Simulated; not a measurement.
# Se2Pt4, B3LYP5: a self-consistent calculation at fixed positions

Program: an electronic-structure code (development build), plane waves with its own PAW datasets. The cell is a known structure type with other elements put in, then strained and with its atoms displaced. It was generated, and needn't be a real material.

## Input

Lengths are in Å, energies in eV and positions fractional. Keys for the starting density, mixing and convergence are left out.

```yaml
crystal:
  lattice:
    - [5.044102, -0.083338, -0.036012]
    - [-0.083338, 5.022981, -0.077247]
    - [-0.036012, -0.077247, 4.879325]
  atoms:
    - { symbol: Se, position: [0.010595, 0.058882, 0.992701] }
    - { symbol: Se, position: [0.452151, 0.501416, 0.532184] }
    - { symbol: Pt, position: [0.253628, 0.268967, 0.249763] }
    - { symbol: Pt, position: [0.261269, 0.818629, 0.753095] }
    - { symbol: Pt, position: [0.690892, 0.736685, 0.226716] }
    - { symbol: Pt, position: [0.761112, 0.259881, 0.704331] }
kpoints:
  mp_grid: { grid: [2, 2, 3], shift: [0, 0, 0] }
magnetization:
  spin_polarized: false
scf:
  occupations: { method: fermi_dirac }
hamiltonian:
  pseudopotentials: { kind: paw }
  xc: b3lyp5
basis:
  ecutwfc: 420
```

## Result

The hybrid ran on the mesh above. Its free energy and density were then corrected to a 4×4×4 mesh, by adding the change that a BLYP run showed between the two meshes.

- Free energy: -61055.0997 eV per cell, -10175.8499 eV per atom (its zero depends on the PAW datasets)
- Valence electrons: 104
- k-points at the start of the run: 8
- Spin: not polarised

Electrons near each atom are the smooth valence density's integral over a sphere (radii in Å: Se 1.40, Pt 1.40). The spheres may overlap, only waves up to 11 Å⁻¹ are summed, and the values aren't ionic charges.

| Atom | Electrons |
|---|---|
| Se 1 | 16.83 |
| Se 2 | 16.84 |
| Pt 3 | 17.89 |
| Pt 4 | 17.41 |
| Pt 5 | 16.92 |
| Pt 6 | 17.30 |

Long-wave Fourier components of the smooth valence density, as its integral over the cell times exp(-iG·r), in electrons:

| h k l | d, Å | Re | Im |
|---|---|---|---|
| 1 0 0 | 5.042 | -5.15 | -5.95 |
| 0 1 0 | 5.019 | 1.35 | -6.07 |
| 0 0 1 | 4.877 | -1.41 | 2.87 |
| 1 -1 0 | 3.618 | 23.0 | 7.70 |
| 0 1 -1 | 3.554 | 22.2 | -3.97 |
| 1 0 -1 | 3.533 | 21.7 | -2.37 |
| 1 1 0 | 3.499 | 21.7 | -12.8 |
| 1 0 1 | 3.479 | 22.0 | 3.47 |
| 0 1 1 | 3.444 | 23.1 | 6.00 |
| 1 -1 1 | 2.922 | 11.4 | -38.0 |
| 1 -1 -1 | 2.889 | -2.42 | 38.2 |
| 1 1 -1 | 2.888 | -7.26 | -49.2 |
| 1 1 1 | 2.800 | -1.54 | 32.5 |
| 2 0 0 | 2.521 | -16.1 | 0.89 |

This state isn't known to be the ground state.
